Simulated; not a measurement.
# Ni4Hf2, PBE: a self-consistent calculation at fixed positions

Program: an electronic-structure code (development build), plane waves with its own PAW datasets. The cell is strained, with displaced atoms. It was generated, and needn't be a real material.

## Input

Lengths are in Å, energies in eV and positions fractional. Keys for the starting density, mixing and convergence are left out.

```yaml
crystal:
  lattice:
    - [-0.021527, 3.391911, 3.363711]
    - [3.346592, 0.001616, 3.340568]
    - [3.351555, 3.373731, -0.003347]
  atoms:
    - { symbol: Ni, position: [0.637468, 0.61805, 0.630367] }
    - { symbol: Ni, position: [0.128868, 0.620901, 0.618548] }
    - { symbol: Ni, position: [0.653866, 0.637758, 0.097657] }
    - { symbol: Ni, position: [0.60264, 0.12146, 0.620055] }
    - { symbol: Hf, position: [0.006536, 0.016096, 0.980827] }
    - { symbol: Hf, position: [0.27665, 0.235417, 0.259496] }
kpoints:
  mp_grid: { grid: [5, 5, 5], shift: [0.0, 0.5, 0.0] }
magnetization:
  spin_polarized: false
scf:
  occupations: { method: fermi_dirac }
  lower_state_search: "off"
hamiltonian:
  pseudopotentials: { kind: paw }
  xc: pbe
basis:
  ecutwfc: 420
```

## Result

- Free energy: -54803.7770 eV per cell, -9133.9628 eV per atom (its zero depends on the PAW datasets)
- Energy extrapolated to zero smearing: -54803.7119 eV per cell
- Valence electrons: 124
- k-points at the start of the run: 63
- Spin: not polarised

Electrons near each atom are the smooth valence density's integral over a sphere (radii in Å: Ni 1.38, Hf 1.40). The spheres may overlap, only waves up to 11 Å⁻¹ are summed, and the values aren't ionic charges.

| Atom | Electrons |
|---|---|
| Ni 1 | 18.21 |
| Ni 2 | 18.19 |
| Ni 3 | 18.21 |
| Ni 4 | 18.26 |
| Hf 5 | 24.27 |
| Hf 6 | 24.26 |

Long-wave Fourier components of the smooth valence density, as its integral over the cell times exp(-iG·r), in electrons:

| h k l | d, Å | Re | Im |
|---|---|---|---|
| 1 0 0 | 3.910 | -3.36 | 1.43 |
| 0 0 1 | 3.882 | -1.36 | 5.32 |
| 1 1 1 | 3.877 | 3.93 | -3.98 |
| 0 1 0 | 3.874 | 0.83 | -0.35 |
| 1 0 1 | 3.382 | 1.19 | 6.03 |
| 0 1 1 | 3.360 | -0.97 | -0.28 |
| 1 1 0 | 3.354 | -6.70 | -0.93 |
| 1 -1 0 | 2.389 | 28.5 | -6.35 |
| 2 1 1 | 2.388 | 27.4 | -3.00 |
| 1 0 -1 | 2.383 | 29.4 | 1.78 |
| 1 1 2 | 2.378 | 28.3 | 2.52 |
| 0 1 -1 | 2.374 | 28.7 | 2.82 |
| 1 2 1 | 2.364 | 28.8 | -5.88 |
| 2 0 1 | 2.044 | 29.6 | 28.9 |

This state isn't known to be the ground state.
